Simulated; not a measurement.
# NiO2H2, PBE: a self-consistent calculation at fixed positions

Program: an electronic-structure code (development build), plane waves with its own PAW datasets. The cell matches entry 1548811 of the Crystallography Open Database, at 1.006 times its volume per atom.

## Input

Lengths are in Å, energies in eV and positions fractional. Keys for the starting density, mixing and convergence are left out.

```yaml
crystal:
  lattice:
    - [3.133224, 0.0, 0.0]
    - [-1.566612, 2.713453, 0.0]
    - [0.0, 0.0, 4.615463]
  atoms:
    - { symbol: Ni, position: [0.0, 0.0, 0.0] }
    - { symbol: O, position: [0.3333, 0.6667, 0.2153] }
    - { symbol: O, position: [0.6667, 0.3333, 0.7847] }
    - { symbol: H, position: [0.3333, 0.6667, 0.4537] }
    - { symbol: H, position: [0.6667, 0.3333, 0.5463] }
kpoints:
  mp_grid: { grid: [7, 7, 4], shift: [0.0, 0.0, 0.0] }
magnetization:
  spin_polarized: false
scf:
  occupations: { method: fermi_dirac }
  lower_state_search: "off"
hamiltonian:
  pseudopotentials: { kind: paw }
  xc: pbe
basis:
  ecutwfc: 420
```

## Result

- Free energy: -7004.3383 eV per cell, -1400.8677 eV per atom (its zero depends on the PAW datasets)
- Energy extrapolated to zero smearing: -7004.2738 eV per cell
- Valence electrons: 32
- k-points at the start of the run: 60
- Spin: not polarised

Electrons near each atom are the smooth valence density's integral over a sphere (radii in Å: Ni 1.38, O 0.95, H 0.66). The spheres may overlap, only waves up to 11 Å⁻¹ are summed, and the values aren't ionic charges.

| Atom | Electrons |
|---|---|
| Ni 1 | 17.80 |
| O 2 | 5.71 |
| O 3 | 5.71 |
| H 4 | 0.78 |
| H 5 | 0.78 |

Long-wave Fourier components of the smooth valence density, as its integral over the cell times exp(-iG·r), in electrons:

| h k l | d, Å | Re | Im |
|---|---|---|---|
| 0 0 1 | 4.615 | 16.6 | 0.00 |
| 0 1 0 | 2.713 | 8.31 | 0.00 |
| 1 0 0 | 2.713 | 8.31 | 0.00 |
| 1 -1 0 | 2.713 | 8.30 | 0.00 |
| 0 1 1 | 2.339 | 17.7 | 0.00 |
| 0 1 -1 | 2.339 | 5.08 | 0.00 |
| 1 0 1 | 2.339 | 5.08 | 0.00 |
| 1 0 -1 | 2.339 | 17.7 | 0.00 |
| 1 -1 1 | 2.339 | 17.7 | 0.00 |
| 1 -1 -1 | 2.339 | 5.08 | 0.00 |
| 0 0 2 | 2.308 | 5.74 | 0.00 |
| 0 1 2 | 1.758 | 12.9 | 0.00 |
| 0 1 -2 | 1.758 | 9.90 | 0.00 |
| 1 0 2 | 1.758 | 9.90 | 0.00 |

This state isn't known to be the ground state.
